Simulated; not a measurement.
# Li6Br2O2, r2SCAN: a self-consistent calculation at fixed positions

Program: an electronic-structure code (development build), plane waves with its own PAW datasets. The cell is a crystal's, with a point defect. It was generated, and needn't be a real material.

## Input

Lengths are in Å, energies in eV and positions fractional. Keys for the starting density, mixing and convergence are left out.

```yaml
crystal:
  lattice:
    - [8.240781, 0.098257, 0.008969]
    - [0.049129, 4.126991, -0.100623]
    - [0.004485, -0.100623, 4.20648]
  atoms:
    - { symbol: Li, position: [0.264664, 0.988349, 0.993313] }
    - { symbol: Li, position: [0.749103, 0.017665, 0.017454] }
    - { symbol: Li, position: [0.997996, 0.514279, 0.995534] }
    - { symbol: Br, position: [0.506203, 0.484987, 0.987508] }
    - { symbol: Li, position: [0.031399, 0.031199, 0.494061] }
    - { symbol: Li, position: [0.500517, 0.034827, 0.473784] }
    - { symbol: Li, position: [0.248703, 0.484731, 0.517905] }
    - { symbol: Br, position: [0.750264, 0.516105, 0.477311] }
    - { symbol: O, position: [0.009567, 0.00851, 0.004471] }
    - { symbol: O, position: [0.505025, 0.991825, 0.98253] }
kpoints:
  mp_grid: { grid: [3, 5, 4], shift: [0.5, 0.0, 0.5] }
magnetization:
  spin_polarized: false
scf:
  occupations: { method: fermi_dirac }
  lower_state_search: "off"
hamiltonian:
  pseudopotentials: { kind: paw }
  xc: r2scan
basis:
  ecutwfc: 500
```

## Result

- Free energy: -7958.2767 eV per cell, -795.8277 eV per atom (its zero depends on the PAW datasets)
- Energy extrapolated to zero smearing: -7958.2445 eV per cell
- Valence electrons: 44
- k-points at the start of the run: 30
- Spin: not polarised

Electrons near each atom are the smooth valence density's integral over a sphere (radii in Å: Li 1.40, Br 1.40, O 0.95). The spheres may overlap, only waves up to 11 Å⁻¹ are summed, and the values aren't ionic charges.

| Atom | Electrons |
|---|---|
| Li 1 | 2.99 |
| Li 2 | 2.85 |
| Li 3 | 2.86 |
| Br 4 | 6.37 |
| Li 5 | 2.82 |
| Li 6 | 2.82 |
| Li 7 | 2.50 |
| Br 8 | 6.18 |
| O 9 | 5.60 |
| O 10 | 5.70 |

Long-wave Fourier components of the smooth valence density, as the integral over the cell of the density times exp(-iG·r), in electrons:

| h k l | d, Å | Re | Im |
|---|---|---|---|
| 1 0 0 | 8.239 | -3.71 | 3.14 |
| 0 0 1 | 4.203 | 10.6 | -0.17 |
| 0 1 0 | 4.122 | 6.19 | -0.96 |
| 2 0 0 | 4.120 | 10.3 | -1.68 |
| 1 0 1 | 3.748 | -0.86 | -2.25 |
| 1 0 -1 | 3.739 | -2.97 | -0.82 |
| 1 1 0 | 3.723 | 1.47 | -2.76 |
| 1 -1 0 | 3.652 | 2.04 | -2.78 |
| 0 1 -1 | 3.017 | 9.25 | 0.63 |
| 2 1 0 | 2.950 | 8.57 | -2.03 |
| 2 0 1 | 2.946 | 11.0 | 0.68 |
| 2 0 -1 | 2.938 | 11.0 | -0.50 |
| 2 -1 0 | 2.880 | 8.84 | -0.33 |
| 0 1 1 | 2.874 | 8.80 | 0.28 |

This state isn't known to be the ground state.
